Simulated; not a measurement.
# Rh2As2, r2SCAN +U: a self-consistent calculation at fixed positions

Program: an electronic-structure code (development build), plane waves with its own PAW datasets. The cell is a known structure type with other elements put in, at an estimated volume. It was generated, and needn't be a real material.

## Input

Lengths are in Å, energies in eV and positions fractional. Keys for the starting density, mixing and convergence are left out.

```yaml
crystal:
  lattice:
    - [2.92452619, 2.92452619, 0.0]
    - [-2.92452619, 2.92452619, 0.0]
    - [0.0, 0.0, 5.84905238]
  atoms:
    - { symbol: Rh, position: [0.0, 0.0, 0.0], spin: 4.0 }
    - { symbol: Rh, position: [0.5, 0.5, 0.5], spin: -4.0 }
    - { symbol: As, position: [0.5, 0.0, 0.25] }
    - { symbol: As, position: [0.0, 0.5, 0.75] }
kpoints:
  mp_grid: { grid: [4, 4, 3], shift: [0.5, 0.5, 0.0] }
magnetization:
  spin_polarized: true
scf:
  occupations: { method: fermi_dirac, width: 0.0303 }
  lower_state_search: "off"
hamiltonian:
  pseudopotentials: { kind: paw }
  xc: r2scan
  hubbard:
    projectors: all-electron-ortho-atomic
    sites: [{ species: Rh, l: d, u_eff: 3.52 }]
basis:
  ecutwfc: 500
```

## Result

- Free energy: -22554.7988 eV per cell, -5638.6997 eV per atom (its zero depends on the PAW datasets)
- Energy extrapolated to zero smearing: -22554.7944 eV per cell
- Valence electrons: 64
- k-points at the start of the run: 6
- Spin: collinear, with every site's spin moment under 0.01 μB

Electrons near each atom are the smooth valence density's integral over a sphere (radii in Å: Rh 1.40, As 1.40). The spheres may overlap, only waves up to 11 Å⁻¹ are summed, and the values aren't ionic charges.

| Atom | Electrons |
|---|---|
| Rh 1 | 16.22 |
| Rh 2 | 16.22 |
| As 3 | 13.95 |
| As 4 | 13.95 |

Long-wave Fourier components of the smooth valence density, as the integral over the cell of the density times exp(-iG·r), in electrons:

| h k l | d, Å | Re | Im |
|---|---|---|---|
| 0 1 1 | 3.377 | 23.5 | -21.4 |
| 0 1 -1 | 3.377 | 23.5 | 21.4 |
| 1 0 1 | 3.377 | 23.5 | 21.4 |
| 1 0 -1 | 3.377 | 23.5 | -21.4 |
| 0 0 2 | 2.925 | 1.40 | 0.00 |
| 1 1 0 | 2.925 | 1.45 | 0.00 |
| 1 -1 0 | 2.925 | 1.45 | 0.00 |
| 0 2 0 | 2.068 | 28.9 | 0.00 |
| 1 1 2 | 2.068 | 28.9 | 0.00 |
| 1 1 -2 | 2.068 | 28.9 | 0.00 |
| 1 -1 2 | 2.068 | 28.9 | 0.00 |
| 1 -1 -2 | 2.068 | 28.9 | 0.00 |
| 2 0 0 | 2.068 | 28.9 | 0.00 |
| 0 1 3 | 1.764 | 10.8 | 12.4 |

This state isn't known to be the ground state.
